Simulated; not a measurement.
# P4K4Ir2, r2SCAN: a self-consistent calculation at fixed positions

Program: an electronic-structure code (development build), plane waves with its own PAW datasets. The cell is a known structure type with other elements put in, then strained and with its atoms displaced. It was generated, and needn't be a real material.

## Input

Lengths are in Å, energies in eV and positions fractional. Keys for the starting density, mixing and convergence are left out.

```yaml
crystal:
  lattice:
    - [6.292708, -0.001533, 0.017251]
    - [3.148031, -6.875815, 0.004062]
    - [-0.016016, -0.003875, -5.799769]
  atoms:
    - { symbol: P, position: [0.285583, 0.766021, 0.758184] }
    - { symbol: P, position: [0.724405, 0.215838, 0.242478] }
    - { symbol: P, position: [0.056617, 0.218879, 0.260664] }
    - { symbol: P, position: [0.946745, 0.767795, 0.768024] }
    - { symbol: K, position: [0.407448, 0.164529, 0.756127] }
    - { symbol: K, position: [0.59569, 0.843805, 0.24068] }
    - { symbol: Ir, position: [0.988481, 0.013096, 0.989297] }
    - { symbol: Ir, position: [0.008744, 0.995858, 0.479865] }
    - { symbol: K, position: [0.703704, 0.581055, 0.742064] }
    - { symbol: K, position: [0.302713, 0.416261, 0.246784] }
kpoints:
  mp_grid: { grid: [3, 3, 3], shift: [0.0, 0.0, 0.5] }
magnetization:
  spin_polarized: false
scf:
  occupations: { method: fermi_dirac }
  lower_state_search: "off"
hamiltonian:
  pseudopotentials: { kind: paw }
  xc: r2scan
basis:
  ecutwfc: 500
```

## Result

- Free energy: -33103.7063 eV per cell, -3310.3706 eV per atom (its zero depends on the PAW datasets)
- Energy extrapolated to zero smearing: -33103.6465 eV per cell
- Valence electrons: 90
- k-points at the start of the run: 14
- Spin: not polarised

Electrons near each atom are the smooth valence density's integral over a sphere (radii in Å: P 1.39, K 1.40, Ir 1.40). The spheres may overlap, only waves up to 11 Å⁻¹ are summed, and the values aren't ionic charges.

| Atom | Electrons |
|---|---|
| P 1 | 4.93 |
| P 2 | 5.23 |
| P 3 | 5.19 |
| P 4 | 4.93 |
| K 5 | 7.84 |
| K 6 | 7.85 |
| Ir 7 | 16.23 |
| Ir 8 | 16.18 |
| K 9 | 8.13 |
| K 10 | 8.09 |

Long-wave Fourier components of the smooth valence density, as its integral over the cell times exp(-iG·r), in electrons:

| h k l | d, Å | Re | Im |
|---|---|---|---|
| 0 1 0 | 6.875 | 28.0 | -1.04 |
| 0 0 1 | 5.800 | 1.15 | -0.88 |
| 1 1 0 | 5.723 | 18.6 | 0.08 |
| 1 0 0 | 5.721 | 18.3 | 0.44 |
| 0 1 1 | 4.436 | -7.31 | -2.72 |
| 0 1 -1 | 4.430 | 8.47 | 0.79 |
| 1 0 -1 | 4.084 | 1.18 | 2.19 |
| 1 1 -1 | 4.083 | -3.85 | 2.04 |
| 1 1 1 | 4.065 | 3.44 | 0.32 |
| 1 0 1 | 4.062 | -1.85 | 0.65 |
| 1 2 0 | 3.706 | 27.0 | -1.26 |
| 1 -1 0 | 3.704 | 29.7 | 1.00 |
| 0 2 0 | 3.438 | 14.4 | -1.83 |
| 2 1 0 | 3.146 | 36.6 | -1.05 |

This state isn't known to be the ground state.
